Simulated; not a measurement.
# Pb3C6Se6, r2SCAN: a self-consistent calculation at fixed positions

Program: an electronic-structure code (development build), plane waves with its own PAW datasets. The cell is a known structure type with other elements put in, at an estimated volume, with no exact symmetry. It was generated, and needn't be a real material.

## Input

Lengths are in Å, energies in eV and positions fractional. Keys for the starting density, mixing and convergence are left out.

```yaml
crystal:
  lattice:
    - [9.34570177, 0.04351191, 0.05605977]
    - [-4.63516299, 8.37243266, -0.09477542]
    - [0.02474908, -0.0340252, 4.21260581]
  atoms:
    - { symbol: Pb, position: [0.499528, 0.500021, 0.500166] }
    - { symbol: Pb, position: [0.999169, 0.499506, 0.504212] }
    - { symbol: Pb, position: [0.497093, 0.99837, 0.5078] }
    - { symbol: C, position: [0.910566, 0.822827, 0.000112] }
    - { symbol: C, position: [0.084812, 0.910295, 0.003164] }
    - { symbol: C, position: [0.174346, 0.088815, 0.000211] }
    - { symbol: C, position: [0.087258, 0.176934, 0.995804] }
    - { symbol: C, position: [0.912018, 0.090973, 0.995618] }
    - { symbol: C, position: [0.824933, 0.916743, 0.005027] }
    - { symbol: Se, position: [0.795769, 0.595025, 0.99537] }
    - { symbol: Se, position: [0.206856, 0.795756, 0.003504] }
    - { symbol: Se, position: [0.407756, 0.203129, 0.992144] }
    - { symbol: Se, position: [0.206374, 0.412989, 0.009754] }
    - { symbol: Se, position: [0.797631, 0.205429, 0.998339] }
    - { symbol: Se, position: [0.592483, 0.793981, 0.999174] }
kpoints:
  mp_grid: { grid: [3, 2, 4], shift: [0.5, 0.0, 0.0] }
magnetization:
  spin_polarized: false
scf:
  occupations: { method: fermi_dirac }
  lower_state_search: "off"
hamiltonian:
  pseudopotentials: { kind: paw }
  xc: r2scan
basis:
  ecutwfc: 500
```

## Result

- Free energy: -70140.0234 eV per cell, -4676.0016 eV per atom (its zero depends on the PAW datasets)
- Energy extrapolated to zero smearing: -70140.0218 eV per cell
- Valence electrons: 162
- k-points at the start of the run: 14
- Spin: not polarised

Electrons near each atom are the smooth valence density's integral over a sphere (radii in Å: Pb 1.40, C 1.06, Se 1.40). The spheres may overlap, only waves up to 11 Å⁻¹ are summed, and the values aren't ionic charges.

| Atom | Electrons |
|---|---|
| Pb 1 | 11.77 |
| Pb 2 | 11.78 |
| Pb 3 | 11.77 |
| C 4 | 4.38 |
| C 5 | 4.31 |
| C 6 | 4.32 |
| C 7 | 4.36 |
| C 8 | 4.41 |
| C 9 | 4.32 |
| Se 10 | 15.19 |
| Se 11 | 15.17 |
| Se 12 | 15.18 |
| Se 13 | 15.11 |
| Se 14 | 15.25 |
| Se 15 | 15.19 |

Long-wave Fourier components of the smooth valence density, as its integral over the cell times exp(-iG·r), in electrons:

| h k l | d, Å | Re | Im |
|---|---|---|---|
| 0 1 0 | 8.393 | -5.11 | 0.65 |
| 1 0 0 | 8.197 | -4.96 | -0.24 |
| 1 -1 0 | 8.133 | -4.72 | 0.46 |
| 1 1 0 | 4.820 | -19.3 | -0.32 |
| 1 -2 0 | 4.781 | -19.4 | -1.07 |
| 2 -1 0 | 4.673 | -19.3 | 1.21 |
| 0 0 1 | 4.212 | 66.1 | 0.89 |
| 0 2 0 | 4.197 | -1.84 | -0.64 |
| 2 0 0 | 4.099 | -2.13 | 1.46 |
| 2 -2 0 | 4.066 | -1.34 | -0.31 |
| 0 1 -1 | 3.789 | 13.5 | -0.25 |
| 1 -1 1 | 3.768 | 15.5 | 0.04 |
| 1 0 1 | 3.750 | 12.8 | -0.73 |
| 1 0 -1 | 3.742 | 15.0 | 1.01 |

This state isn't known to be the ground state.
